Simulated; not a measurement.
# GaV4Se8, PBE +U: a self-consistent calculation at fixed positions

Program: an electronic-structure code (development build), plane waves with its own PAW datasets. The cell is strained, with displaced atoms. It was generated, and needn't be a real material.

## Input

Lengths are in Å, energies in eV and positions fractional. Keys for the starting density, mixing and convergence are left out.

```yaml
crystal:
  lattice:
    - [-0.066012, 5.31802, 5.163109]
    - [5.082903, 0.077719, 5.019378]
    - [5.157651, 5.249038, 0.002971]
  atoms:
    - { symbol: Ga, position: [0.994681, 0.008242, 0.985961] }
    - { symbol: V, position: [0.611096, 0.622974, 0.578888] }
    - { symbol: V, position: [0.183237, 0.607986, 0.607362] }
    - { symbol: V, position: [0.619237, 0.601183, 0.168935] }
    - { symbol: V, position: [0.61601, 0.191877, 0.614913] }
    - { symbol: Se, position: [0.38924, 0.349908, 0.358467] }
    - { symbol: Se, position: [0.905486, 0.344013, 0.369891] }
    - { symbol: Se, position: [0.358137, 0.383411, 0.886848] }
    - { symbol: Se, position: [0.355397, 0.85921, 0.387416] }
    - { symbol: Se, position: [0.881863, 0.884498, 0.84537] }
    - { symbol: Se, position: [0.436268, 0.847799, 0.876216] }
    - { symbol: Se, position: [0.883673, 0.85789, 0.399497] }
    - { symbol: Se, position: [0.872388, 0.389433, 0.857517] }
kpoints:
  mp_grid: { grid: [3, 3, 3], shift: [0.0, 0.5, 0.0] }
magnetization:
  spin_polarized: false
scf:
  occupations: { method: fermi_dirac, width: 0.1273 }
  lower_state_search: "off"
hamiltonian:
  pseudopotentials: { kind: paw }
  xc: pbe
  hubbard:
    projectors: all-electron-ortho-atomic
    sites: [{ species: V, l: d, u_eff: 1.42 }]
basis:
  ecutwfc: 420
```

## Result

- Free energy: -59186.2292 eV per cell, -4552.7869 eV per atom (its zero depends on the PAW datasets)
- Energy extrapolated to zero smearing: -59185.9366 eV per cell
- Valence electrons: 193
- k-points at the start of the run: 14
- Spin: not polarised

Electrons near each atom are the smooth valence density's integral over a sphere (radii in Å: Ga 1.40, V 1.40, Se 1.40). The spheres may overlap, only waves up to 11 Å⁻¹ are summed, and the values aren't ionic charges.

| Atom | Electrons |
|---|---|
| Ga 1 | 12.31 |
| V 2 | 12.11 |
| V 3 | 12.37 |
| V 4 | 12.10 |
| V 5 | 12.20 |
| Se 6 | 14.99 |
| Se 7 | 15.09 |
| Se 8 | 15.12 |
| Se 9 | 15.35 |
| Se 10 | 15.16 |
| Se 11 | 15.02 |
| Se 12 | 15.02 |
| Se 13 | 15.15 |

Eigenvalues of the Hubbard occupation matrices (for one spin):

- V 2 3d: 0.29 0.33 0.37 0.45 0.47
- V 3 3d: 0.29 0.33 0.38 0.43 0.51
- V 4 3d: 0.27 0.34 0.35 0.43 0.51
- V 5 3d: 0.31 0.34 0.36 0.42 0.49

Long-wave Fourier components of the smooth valence density, as its integral over the cell times exp(-iG·r), in electrons:

| h k l | d, Å | Re | Im |
|---|---|---|---|
| 1 0 0 | 6.068 | -8.34 | 13.0 |
| 1 1 1 | 5.963 | -15.9 | -11.3 |
| 0 0 1 | 5.961 | -13.5 | 14.1 |
| 0 1 0 | 5.845 | -11.5 | 11.7 |
| 1 0 1 | 5.243 | 7.39 | 2.73 |
| 0 1 1 | 5.152 | 9.50 | -0.59 |
| 1 1 0 | 5.087 | 19.1 | -0.49 |
| 2 1 1 | 3.704 | 13.6 | 8.95 |
| 1 1 2 | 3.679 | 13.1 | -5.30 |
| 1 -1 0 | 3.671 | 13.9 | 7.07 |
| 1 0 -1 | 3.671 | 11.7 | -1.08 |
| 0 1 -1 | 3.600 | 11.4 | -4.79 |
| 1 2 1 | 3.571 | 13.5 | -2.30 |
| 2 0 1 | 3.179 | 18.3 | 10.3 |

This state isn't known to be the ground state.
